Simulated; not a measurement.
# O8Te4As2Li2, a composed functional: a self-consistent calculation at fixed positions

Program: an electronic-structure code (development build), plane waves with its own PAW datasets. The cell is a known structure type with other elements put in, at an estimated volume. It was generated, and needn't be a real material.

## Input

Lengths are in Å, energies in eV and positions fractional. Keys for the starting density, mixing and convergence are left out.

```yaml
crystal:
  lattice:
    - [5.63239, 0.0, 0.0]
    - [2.816195, -5.776883, 0.0]
    - [0.0, 0.0, -7.741231]
  atoms:
    - { symbol: O, position: [0.3648, 0.2704, 0.3687] }
    - { symbol: O, position: [0.6352, 0.7296, 0.8687] }
    - { symbol: Te, position: [0.3953, 0.2094, 0.0] }
    - { symbol: Te, position: [0.6047, 0.7906, 0.5] }
    - { symbol: O, position: [0.1687, 0.6626, 0.5136] }
    - { symbol: O, position: [0.8313, 0.3374, 0.0136] }
    - { symbol: As, position: [0.3031, 0.3938, 0.5543] }
    - { symbol: As, position: [0.6969, 0.6062, 0.0543] }
    - { symbol: Li, position: [0.7932, 0.4136, 0.7661] }
    - { symbol: Li, position: [0.2068, 0.5864, 0.2661] }
    - { symbol: O, position: [0.1039, 0.3212, 0.6587] }
    - { symbol: O, position: [0.8961, 0.6788, 0.1587] }
    - { symbol: O, position: [0.5749, 0.3212, 0.6587] }
    - { symbol: O, position: [0.4251, 0.6788, 0.1587] }
    - { symbol: Te, position: [0.9357, 0.1286, 0.3484] }
    - { symbol: Te, position: [0.0643, 0.8714, 0.8484] }
kpoints:
  mp_grid: { grid: [4, 3, 3], shift: [0.5, 0.5, 0.0] }
magnetization:
  spin_polarized: false
scf:
  occupations: { method: methfessel_paxton, width: 0.1568 }
  lower_state_search: "off"
hamiltonian:
  pseudopotentials: { kind: paw }
  xc: { exchange: rpbe, correlation: pbe }
basis:
  ecutwfc: 420
```

## Result

- Free energy: -42629.4774 eV per cell, -2664.3423 eV per atom (its zero depends on the PAW datasets)
- Energy extrapolated to zero smearing: -42629.4806 eV per cell
- Valence electrons: 148
- k-points at the start of the run: 12
- Spin: not polarised

Electrons near each atom are the smooth valence density's integral over a sphere (radii in Å: O 0.95, Te 1.40, As 1.40, Li 1.40). The spheres may overlap, only waves up to 11 Å⁻¹ are summed, and the values aren't ionic charges.

| Atom | Electrons |
|---|---|
| O 1 | 5.86 |
| O 2 | 5.86 |
| Te 3 | 13.68 |
| Te 4 | 13.68 |
| O 5 | 5.88 |
| O 6 | 5.88 |
| As 7 | 18.36 |
| As 8 | 18.36 |
| Li 9 | 4.37 |
| Li 10 | 4.37 |
| O 11 | 5.86 |
| O 12 | 5.86 |
| O 13 | 5.86 |
| O 14 | 5.86 |
| Te 15 | 13.67 |
| Te 16 | 13.67 |

Long-wave Fourier components of the smooth valence density, as its integral over the cell times exp(-iG·r), in electrons:

| h k l | d, Å | Re | Im |
|---|---|---|---|
| 0 1 0 | 5.777 | -16.4 | 0.00 |
| 1 0 0 | 5.063 | -6.56 | 0.00 |
| 1 1 0 | 5.063 | -6.56 | 0.00 |
| 0 1 1 | 4.630 | 0.71 | 9.10 |
| 0 1 -1 | 4.630 | -0.71 | 9.10 |
| 1 0 1 | 4.237 | 6.96 | 16.9 |
| 1 0 -1 | 4.237 | -6.96 | 16.9 |
| 1 1 1 | 4.237 | -6.96 | -16.9 |
| 1 1 -1 | 4.237 | 6.96 | -16.9 |
| 0 0 2 | 3.871 | 29.1 | -2.37 |
| 0 1 2 | 3.216 | -10.0 | 29.3 |
| 0 1 -2 | 3.216 | -10.0 | -29.3 |
| 1 2 0 | 3.179 | 28.7 | 0.00 |
| 1 -1 0 | 3.179 | 28.7 | 0.00 |

This state isn't known to be the ground state.
